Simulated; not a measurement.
# La4Sb4Au4, r2SCAN: a self-consistent calculation at fixed positions

Program: an electronic-structure code (development build), plane waves with its own PAW datasets. The cell is a known structure type with other elements put in, at an estimated volume, with no exact symmetry. It was generated, and needn't be a real material.

## Input

Lengths are in Å, energies in eV and positions fractional. Keys for the starting density, mixing and convergence are left out.

```yaml
crystal:
  lattice:
    - [2.29452364, 3.96762247, -0.0036433]
    - [-4.5926777, 0.00208967, 0.00075997]
    - [-0.0027347, -0.01355561, 16.49932513]
  atoms:
    - { symbol: La, position: [0.95399, 0.93686, 0.002914] }
    - { symbol: La, position: [0.031947, 0.051838, 0.506187] }
    - { symbol: Sb, position: [0.772309, 0.347202, 0.117454] }
    - { symbol: Sb, position: [0.384811, 0.713672, 0.612585] }
    - { symbol: Sb, position: [0.629834, 0.291439, 0.399722] }
    - { symbol: Sb, position: [0.282619, 0.582588, 0.890734] }
    - { symbol: Au, position: [0.708237, 0.294795, 0.653012] }
    - { symbol: Au, position: [0.421541, 0.648626, 0.140645] }
    - { symbol: Au, position: [0.593158, 0.308619, 0.834459] }
    - { symbol: Au, position: [0.305214, 0.551992, 0.311612] }
    - { symbol: La, position: [0.985084, 0.976635, 0.243525] }
    - { symbol: La, position: [0.03228, 0.941232, 0.722377] }
kpoints:
  mp_grid: { grid: [5, 5, 2], shift: [0.5, 0.0, 0.0] }
magnetization:
  spin_polarized: false
scf:
  occupations: { method: methfessel_paxton, width: 0.071 }
  lower_state_search: "off"
hamiltonian:
  pseudopotentials: { kind: paw }
  xc: r2scan
basis:
  ecutwfc: 500
```

## Result

- Free energy: -103717.6901 eV per cell, -8643.1408 eV per atom (its zero depends on the PAW datasets)
- Energy extrapolated to zero smearing: -103717.6903 eV per cell
- Valence electrons: 180
- k-points at the start of the run: 26
- Spin: not polarised

Electrons near each atom are the smooth valence density's integral over a sphere (radii in Å: La 1.40, Sb 1.40, Au 1.40). The spheres may overlap, only waves up to 11 Å⁻¹ are summed, and the values aren't ionic charges.

| Atom | Electrons |
|---|---|
| La 1 | 8.23 |
| La 2 | 8.26 |
| Sb 3 | 13.44 |
| Sb 4 | 13.55 |
| Sb 5 | 13.25 |
| Sb 6 | 13.29 |
| Au 7 | 18.24 |
| Au 8 | 18.14 |
| Au 9 | 17.99 |
| Au 10 | 18.08 |
| La 11 | 8.42 |
| La 12 | 8.38 |

Long-wave Fourier components of the smooth valence density, as its integral over the cell times exp(-iG·r), in electrons:

| h k l | d, Å | Re | Im |
|---|---|---|---|
| 0 0 1 | 16.499 | 1.36 | 0.08 |
| 0 0 2 | 8.250 | -20.0 | -11.8 |
| 0 0 3 | 5.500 | 0.13 | 4.57 |
| 0 0 4 | 4.125 | -49.3 | -3.14 |
| 0 1 0 | 3.977 | -29.9 | -11.1 |
| 1 -1 0 | 3.974 | -14.5 | 9.44 |
| 1 0 0 | 3.969 | -26.5 | 2.25 |
| 0 1 -1 | 3.866 | -21.3 | -0.97 |
| 0 1 1 | 3.866 | 3.05 | 17.6 |
| 1 -1 -1 | 3.864 | -18.5 | 15.3 |
| 1 -1 1 | 3.862 | 28.0 | -6.37 |
| 1 0 -1 | 3.860 | 11.3 | 1.23 |
| 1 0 1 | 3.857 | -9.87 | -3.67 |
| 0 1 -2 | 3.583 | -2.26 | 9.42 |

This state isn't known to be the ground state.
